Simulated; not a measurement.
# RhZn3N, a composed functional: a self-consistent calculation at fixed positions

Program: an electronic-structure code (development build), plane waves with its own PAW datasets. The cell is a known structure type with other elements put in, then strained and with its atoms displaced. It was generated, and needn't be a real material.

## Input

Lengths are in Å, energies in eV and positions fractional. Keys for the starting density, mixing and convergence are left out.

```yaml
crystal:
  lattice:
    - [4.043233, -0.074922, 0.022471]
    - [-0.074922, 4.119748, 0.100705]
    - [0.022471, 0.100705, 3.99914]
  atoms:
    - { symbol: Rh, position: [0.002181, 0.989074, 0.994558], spin: 1.0 }
    - { symbol: Zn, position: [0.965543, 0.519276, 0.458404] }
    - { symbol: Zn, position: [0.474774, 0.993847, 0.482619] }
    - { symbol: Zn, position: [0.509189, 0.504188, 0.00829] }
    - { symbol: "N", position: [0.485522, 0.464007, 0.514334] }
kpoints:
  mp_grid: { grid: [3, 3, 3], shift: [0, 0, 0] }
magnetization:
  spin_polarized: true
scf:
  occupations: { method: fermi_dirac }
hamiltonian:
  pseudopotentials: { kind: paw }
  xc:
    exchange: pbe
    correlation: pbe
    exx: { coeff: 0.114, omega: 0.219 }
basis:
  ecutwfc: 420
```

## Result

The hybrid ran on the mesh above. Its free energy and density were then corrected to a 5×5×5 mesh, by adding the change that a PBE run showed between the two meshes.

- Free energy: -16743.1176 eV per cell, -3348.6235 eV per atom (its zero depends on the PAW datasets)
- Valence electrons: 58
- k-points at the start of the run: 14
- Spin: collinear, with every site's spin moment under 0.01 μB

Electrons near each atom are the smooth valence density's integral over a sphere (radii in Å: Rh 1.40, Zn 1.40, N 1.02). The spheres may overlap, only waves up to 11 Å⁻¹ are summed, and the values aren't ionic charges.

| Atom | Electrons |
|---|---|
| Rh 1 | 16.15 |
| Zn 2 | 11.54 |
| Zn 3 | 11.48 |
| Zn 4 | 11.56 |
| N 5 | 4.93 |

Long-wave Fourier components of the smooth valence density, as its integral over the cell times exp(-iG·r), in electrons:

| h k l | d, Å | Re | Im |
|---|---|---|---|
| 0 1 0 | 4.114 | -0.40 | 1.85 |
| 1 0 0 | 4.041 | -0.64 | 0.56 |
| 0 0 1 | 3.995 | -0.20 | -3.27 |
| 0 1 1 | 2.940 | 5.57 | 2.14 |
| 1 -1 0 | 2.938 | 6.06 | -5.41 |
| 1 0 1 | 2.859 | 6.08 | -0.52 |
| 1 1 0 | 2.831 | 5.30 | -1.45 |
| 1 0 -1 | 2.824 | 5.24 | 0.97 |
| 0 1 -1 | 2.797 | 4.48 | -1.25 |
| 1 -1 -1 | 2.397 | 27.7 | -0.07 |
| 1 1 1 | 2.358 | 26.6 | 3.88 |
| 1 -1 1 | 2.337 | 25.8 | 5.30 |
| 1 1 -1 | 2.264 | 26.6 | -1.61 |
| 0 2 0 | 2.057 | 28.3 | 0.48 |

This state isn't known to be the ground state.
